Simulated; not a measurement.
# Ba2H2Br2, a composed functional: a self-consistent calculation at fixed positions

Program: an electronic-structure code (development build), plane waves with its own PAW datasets. The cell matches entry 9009158 of the Crystallography Open Database, at 0.973 times its volume per atom.

## Input

Lengths are in Å, energies in eV and positions fractional. Keys for the starting density, mixing and convergence are left out.

```yaml
crystal:
  lattice:
    - [4.52321495, 0.0, 0.0]
    - [0.0, 4.52321495, 0.0]
    - [0.0, 0.0, 7.36162153]
  atoms:
    - { symbol: Ba, position: [0.0, 0.5, 0.175] }
    - { symbol: Ba, position: [0.5, 0.0, 0.825] }
    - { symbol: H, position: [0.0, 0.0, 0.0] }
    - { symbol: H, position: [0.5, 0.5, 0.0] }
    - { symbol: Br, position: [0.0, 0.5, 0.67] }
    - { symbol: Br, position: [0.5, 0.0, 0.33] }
kpoints:
  mp_grid: { grid: [4, 4, 3], shift: [0.5, 0.5, 0.5] }
magnetization:
  spin_polarized: false
scf:
  occupations: { method: fermi_dirac }
  lower_state_search: "off"
hamiltonian:
  pseudopotentials: { kind: paw }
  xc: { exchange: slater, correlation: lda }
basis:
  ecutwfc: 420
```

## Result

- Free energy: -16986.9286 eV per cell, -2831.1548 eV per atom (its zero depends on the PAW datasets)
- Energy extrapolated to zero smearing: -16986.9286 eV per cell
- Valence electrons: 36
- k-points at the start of the run: 6
- Spin: not polarised

Electrons near each atom are the smooth valence density's integral over a sphere (radii in Å: Ba 1.40, H 0.66, Br 1.40). The spheres may overlap, only waves up to 11 Å⁻¹ are summed, and the values aren't ionic charges.

| Atom | Electrons |
|---|---|
| Ba 1 | 7.35 |
| Ba 2 | 7.35 |
| H 3 | 0.63 |
| H 4 | 0.63 |
| Br 5 | 6.07 |
| Br 6 | 6.07 |

Long-wave Fourier components of the smooth valence density, as its integral over the cell times exp(-iG·r), in electrons:

| h k l | d, Å | Re | Im |
|---|---|---|---|
| 0 0 1 | 7.362 | 3.47 | 0.00 |
| 0 1 1 | 3.854 | 0.00 | 1.56 |
| 0 1 -1 | 3.854 | 0.00 | -1.56 |
| 1 0 1 | 3.854 | 0.00 | -1.56 |
| 1 0 -1 | 3.854 | 0.00 | 1.56 |
| 0 0 2 | 3.681 | -7.91 | 0.00 |
| 1 1 0 | 3.198 | -12.4 | 0.00 |
| 1 -1 0 | 3.198 | -12.4 | 0.00 |
| 1 1 1 | 2.933 | 1.24 | 0.00 |
| 1 1 -1 | 2.933 | 1.24 | 0.00 |
| 1 -1 1 | 2.933 | 1.24 | 0.00 |
| 1 -1 -1 | 2.933 | 1.24 | 0.00 |
| 0 1 2 | 2.855 | 0.00 | 9.45 |
| 0 1 -2 | 2.855 | 0.00 | -9.45 |

This state isn't known to be the ground state.
